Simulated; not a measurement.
# Y2C2I2, PBE with spin-orbit coupling: a self-consistent calculation at fixed positions

Program: an electronic-structure code (development build), plane waves with its own PAW datasets. The cell is a known structure type with other elements put in, at an estimated volume, with no exact symmetry. It was generated, and needn't be a real material.

## Input

Lengths are in Å, energies in eV and positions fractional. Keys for the starting density, mixing and convergence are left out.

```yaml
crystal:
  lattice:
    - [0.06284288, 3.95508054, -0.04950194]
    - [3.63206761, -1.91923327, 0.0157266]
    - [0.57899344, 0.14193871, -10.53573021]
  atoms:
    - { symbol: "Y", position: [0.200677, 0.304422, 0.863456] }
    - { symbol: "Y", position: [0.884434, 0.74577, 0.141812] }
    - { symbol: C, position: [0.444594, 0.833519, 0.982689] }
    - { symbol: C, position: [0.56383, 0.140139, 0.027425] }
    - { symbol: I, position: [0.230802, 0.348516, 0.336613] }
    - { symbol: I, position: [0.834584, 0.705662, 0.662369] }
kpoints:
  mp_grid: { grid: [5, 5, 2], shift: [0.0, 0.0, 0.0] }
magnetization:
  noncollinear: true
  spin_orbit: true
scf:
  occupations: { method: fermi_dirac, width: 0.0397 }
hamiltonian:
  pseudopotentials: { kind: paw_fr }
  xc: pbe
basis:
  ecutwfc: 420
```

## Result

- Free energy: -23237.2001 eV per cell, -3872.8667 eV per atom (its zero depends on the PAW datasets)
- Energy extrapolated to zero smearing: -23237.1963 eV per cell
- Valence electrons: 64
- k-points at the start of the run: 26
- Spin: spinor wavefunctions, with every site's spin moment under 0.01 μB

Electrons near each atom are the smooth valence density's integral over a sphere (radii in Å: Y 1.40, C 1.06, I 1.40). The spheres may overlap, only waves up to 11 Å⁻¹ are summed, and the values aren't ionic charges.

| Atom | Electrons |
|---|---|
| Y 1 | 8.87 |
| Y 2 | 8.84 |
| C 3 | 4.36 |
| C 4 | 4.34 |
| I 5 | 15.15 |
| I 6 | 15.14 |

Long-wave Fourier components of the smooth valence density, as its integral over the cell times exp(-iG·r), in electrons:

| h k l | d, Å | Re | Im |
|---|---|---|---|
| 0 0 1 | 10.532 | 3.79 | -0.51 |
| 0 0 2 | 5.266 | -9.19 | -0.42 |
| 0 1 0 | 3.656 | -9.36 | 2.36 |
| 1 0 0 | 3.522 | 8.50 | -3.15 |
| 0 1 1 | 3.516 | -2.43 | 0.84 |
| 0 0 3 | 3.511 | 17.3 | 0.27 |
| 1 -1 0 | 3.434 | 20.3 | -1.03 |
| 0 1 -1 | 3.395 | 15.2 | -1.97 |
| 1 0 1 | 3.391 | -14.7 | 1.32 |
| 1 0 -1 | 3.292 | 5.35 | -2.12 |
| 1 -1 -1 | 3.269 | -13.5 | 0.02 |
| 1 -1 1 | 3.260 | -0.42 | 0.60 |
| 0 1 2 | 3.086 | 32.3 | -5.40 |
| 1 0 2 | 2.997 | 17.3 | -4.72 |

This state isn't known to be the ground state.
